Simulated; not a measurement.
# Ag2O4Ga2, r2SCAN: a self-consistent calculation at fixed positions

Program: an electronic-structure code (development build), plane waves with its own PAW datasets. The cell is a known structure type with other elements put in, then strained and with its atoms displaced. It was generated, and needn't be a real material.

## Input

Lengths are in Å, energies in eV and positions fractional. Keys for the starting density, mixing and convergence are left out.

```yaml
crystal:
  lattice:
    - [1.719183, 2.732791, -0.044996]
    - [-1.531303, 2.624319, -0.03131]
    - [-0.052003, -0.167399, 12.099106]
  atoms:
    - { symbol: Ag, position: [0.34497, 0.319141, 0.252992] }
    - { symbol: Ag, position: [0.670409, 0.65541, 0.753935] }
    - { symbol: O, position: [0.320812, 0.335135, 0.088051] }
    - { symbol: O, position: [0.62772, 0.686598, 0.575665] }
    - { symbol: O, position: [0.306784, 0.345736, 0.415029] }
    - { symbol: O, position: [0.644433, 0.654665, 0.910328] }
    - { symbol: Ga, position: [0.035671, 0.971426, 0.997812] }
    - { symbol: Ga, position: [0.991194, 0.020122, 0.496393] }
kpoints:
  mp_grid: { grid: [6, 7, 2], shift: [0.5, 0.5, 0.0] }
magnetization:
  spin_polarized: false
scf:
  occupations: { method: fermi_dirac, width: 0.0709 }
  lower_state_search: "off"
hamiltonian:
  pseudopotentials: { kind: paw }
  xc: r2scan
basis:
  ecutwfc: 500
```

## Result

- Free energy: -25062.2044 eV per cell, -3132.7755 eV per atom (its zero depends on the PAW datasets)
- Energy extrapolated to zero smearing: -25062.2040 eV per cell
- Valence electrons: 88
- k-points at the start of the run: 42
- Spin: not polarised

Electrons near each atom are the smooth valence density's integral over a sphere (radii in Å: Ag 1.40, O 0.95, Ga 1.40). The spheres may overlap, only waves up to 11 Å⁻¹ are summed, and the values aren't ionic charges.

| Atom | Electrons |
|---|---|
| Ag 1 | 18.30 |
| Ag 2 | 18.27 |
| O 3 | 5.70 |
| O 4 | 5.70 |
| O 5 | 5.76 |
| O 6 | 5.74 |
| Ga 7 | 12.18 |
| Ga 8 | 12.35 |

Long-wave Fourier components of the smooth valence density, as the integral over the cell of the density times exp(-iG·r), in electrons:

| h k l | d, Å | Re | Im |
|---|---|---|---|
| 0 0 1 | 12.095 | -0.23 | -0.38 |
| 0 0 2 | 6.048 | 0.02 | 2.69 |
| 0 0 3 | 4.032 | -1.91 | -0.33 |
| 0 0 4 | 3.024 | 34.1 | -1.50 |
| 1 0 0 | 2.862 | -4.54 | -2.29 |
| 1 0 -1 | 2.798 | 27.5 | -1.51 |
| 1 0 1 | 2.772 | -27.5 | -1.82 |
| 0 1 0 | 2.693 | -3.09 | -0.21 |
| 1 1 0 | 2.673 | -1.94 | -2.25 |
| 0 1 -1 | 2.634 | 26.3 | 3.71 |
| 1 1 -1 | 2.626 | -26.5 | -1.71 |
| 0 1 1 | 2.625 | -27.2 | 1.06 |
| 1 0 -2 | 2.608 | 24.5 | -2.81 |
| 1 1 1 | 2.595 | 27.2 | 1.38 |

This state isn't known to be the ground state.
